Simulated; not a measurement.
# PbS, r2SCAN: a self-consistent calculation at fixed positions

Program: an electronic-structure code (development build), plane waves with its own PAW datasets. The cell matches entry 5000087 of the Crystallography Open Database, at 0.987 times its volume per atom.

## Input

Lengths are in Å, energies in eV and positions fractional. Keys for the starting density, mixing and convergence are left out.

```yaml
crystal:
  lattice:
    - [0.0, 2.94917416, 2.94917416]
    - [2.94917416, 0.0, 2.94917416]
    - [2.94917416, 2.94917416, 0.0]
  atoms:
    - { symbol: Pb, position: [0.0, 0.0, 0.0] }
    - { symbol: S, position: [0.5, 0.5, 0.5] }
kpoints:
  mp_grid: { grid: [5, 5, 5], shift: [0.0, 0.0, 0.0] }
magnetization:
  spin_polarized: false
scf:
  occupations: { method: fermi_dirac }
  lower_state_search: "off"
hamiltonian:
  pseudopotentials: { kind: paw }
  xc: r2scan
basis:
  ecutwfc: 500
```

## Result

- Free energy: -12827.9979 eV per cell, -6413.9989 eV per atom (its zero depends on the PAW datasets)
- Energy extrapolated to zero smearing: -12827.9978 eV per cell
- Valence electrons: 20
- k-points at the start of the run: 10
- Spin: not polarised

Electrons near each atom are the smooth valence density's integral over a sphere (radii in Å: Pb 1.40, S 1.32). The spheres may overlap, only waves up to 11 Å⁻¹ are summed, and the values aren't ionic charges.

| Atom | Electrons |
|---|---|
| Pb 1 | 11.86 |
| S 2 | 5.29 |

Long-wave Fourier components of the smooth valence density, as its integral over the cell times exp(-iG·r), in electrons:

| h k l | d, Å | Re | Im |
|---|---|---|---|
| 0 0 1 | 3.405 | 5.15 | 0.00 |
| 0 1 0 | 3.405 | 5.15 | 0.00 |
| 1 0 0 | 3.405 | 5.15 | 0.00 |
| 1 1 1 | 3.405 | 5.15 | 0.00 |
| 0 1 1 | 2.949 | 9.93 | 0.00 |
| 1 0 1 | 2.949 | 9.93 | 0.00 |
| 1 1 0 | 2.949 | 9.93 | 0.00 |
| 0 1 -1 | 2.085 | 5.56 | 0.00 |
| 1 0 -1 | 2.085 | 5.56 | 0.00 |
| 1 1 2 | 2.085 | 5.56 | 0.00 |
| 1 2 1 | 2.085 | 5.56 | 0.00 |
| 1 -1 0 | 2.085 | 5.56 | 0.00 |
| 2 1 1 | 2.085 | 5.56 | 0.00 |
| 0 1 2 | 1.778 | 3.10 | 0.00 |

This state isn't known to be the ground state.
